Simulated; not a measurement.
# Mn12Nb, LDA: a self-consistent calculation at fixed positions

Program: an electronic-structure code (development build), plane waves with its own PAW datasets. The cell is a known structure type with other elements put in, then strained and with its atoms displaced. It was generated, and needn't be a real material.

## Input

Lengths are in Å, energies in eV and positions fractional. Keys for the starting density, mixing and convergence are left out.

```yaml
crystal:
  lattice:
    - [0.060342, 0.013406, 4.687767]
    - [4.142073, -4.146044, 2.386136]
    - [4.062413, 4.126726, -2.277495]
  atoms:
    - { symbol: Mn, position: [0.996846, 0.367292, 0.367056] }
    - { symbol: Mn, position: [0.378733, 0.63962, 0.360293] }
    - { symbol: Mn, position: [0.976677, 0.642877, 0.625657] }
    - { symbol: Mn, position: [0.635154, 0.375522, 0.63036] }
    - { symbol: Mn, position: [0.501676, 0.98602, 0.483169] }
    - { symbol: Mn, position: [0.491851, 0.500049, 0.998983] }
    - { symbol: Mn, position: [0.974998, 0.002814, 0.49525] }
    - { symbol: Mn, position: [0.984109, 0.501893, 0.99004] }
    - { symbol: Mn, position: [0.483341, 0.779475, 0.771062] }
    - { symbol: Mn, position: [0.292443, 0.220709, 0.792947] }
    - { symbol: Mn, position: [0.504561, 0.212337, 0.2211] }
    - { symbol: Mn, position: [0.728679, 0.78455, 0.2299] }
    - { symbol: Nb, position: [0.010711, 0.980396, 0.999493] }
kpoints:
  mp_grid: { grid: [5, 3, 3], shift: [0.5, 0.0, 0.0] }
magnetization:
  spin_polarized: false
scf:
  occupations: { method: fermi_dirac }
  lower_state_search: "off"
hamiltonian:
  pseudopotentials: { kind: paw }
  xc: lda
basis:
  ecutwfc: 420
```

## Result

- Free energy: -50537.0511 eV per cell, -3887.4655 eV per atom (its zero depends on the PAW datasets)
- Energy extrapolated to zero smearing: -50536.7407 eV per cell
- Valence electrons: 193
- k-points at the start of the run: 23
- Spin: not polarised

Electrons near each atom are the smooth valence density's integral over a sphere (radii in Å: Mn 1.40, Nb 1.40). The spheres may overlap, only waves up to 11 Å⁻¹ are summed, and the values aren't ionic charges.

| Atom | Electrons |
|---|---|
| Mn 1 | 14.92 |
| Mn 2 | 15.06 |
| Mn 3 | 15.08 |
| Mn 4 | 14.96 |
| Mn 5 | 15.41 |
| Mn 6 | 15.23 |
| Mn 7 | 15.32 |
| Mn 8 | 15.22 |
| Mn 9 | 15.06 |
| Mn 10 | 14.97 |
| Mn 11 | 15.10 |
| Mn 12 | 15.27 |
| Nb 13 | 11.07 |

Long-wave Fourier components of the smooth valence density, as its integral over the cell times exp(-iG·r), in electrons:

| h k l | d, Å | Re | Im |
|---|---|---|---|
| 0 1 0 | 5.843 | -14.0 | 3.92 |
| 0 0 1 | 5.815 | -16.1 | -2.09 |
| 0 1 -1 | 4.143 | -16.3 | 0.52 |
| 1 1 0 | 4.116 | -11.6 | -0.48 |
| 0 1 1 | 4.101 | -16.4 | -5.80 |
| 1 0 0 | 4.090 | -13.1 | 4.19 |
| 1 1 -1 | 4.069 | -11.4 | 0.69 |
| 1 0 -1 | 4.024 | -12.1 | -6.59 |
| 1 1 1 | 2.926 | 7.36 | 2.71 |
| 1 2 0 | 2.925 | 6.23 | 4.97 |
| 1 0 1 | 2.924 | 6.78 | -4.60 |
| 0 2 0 | 2.922 | 4.56 | 2.86 |
| 1 2 -1 | 2.916 | 5.21 | 0.20 |
| 0 0 2 | 2.908 | 5.34 | 5.80 |

This state isn't known to be the ground state.
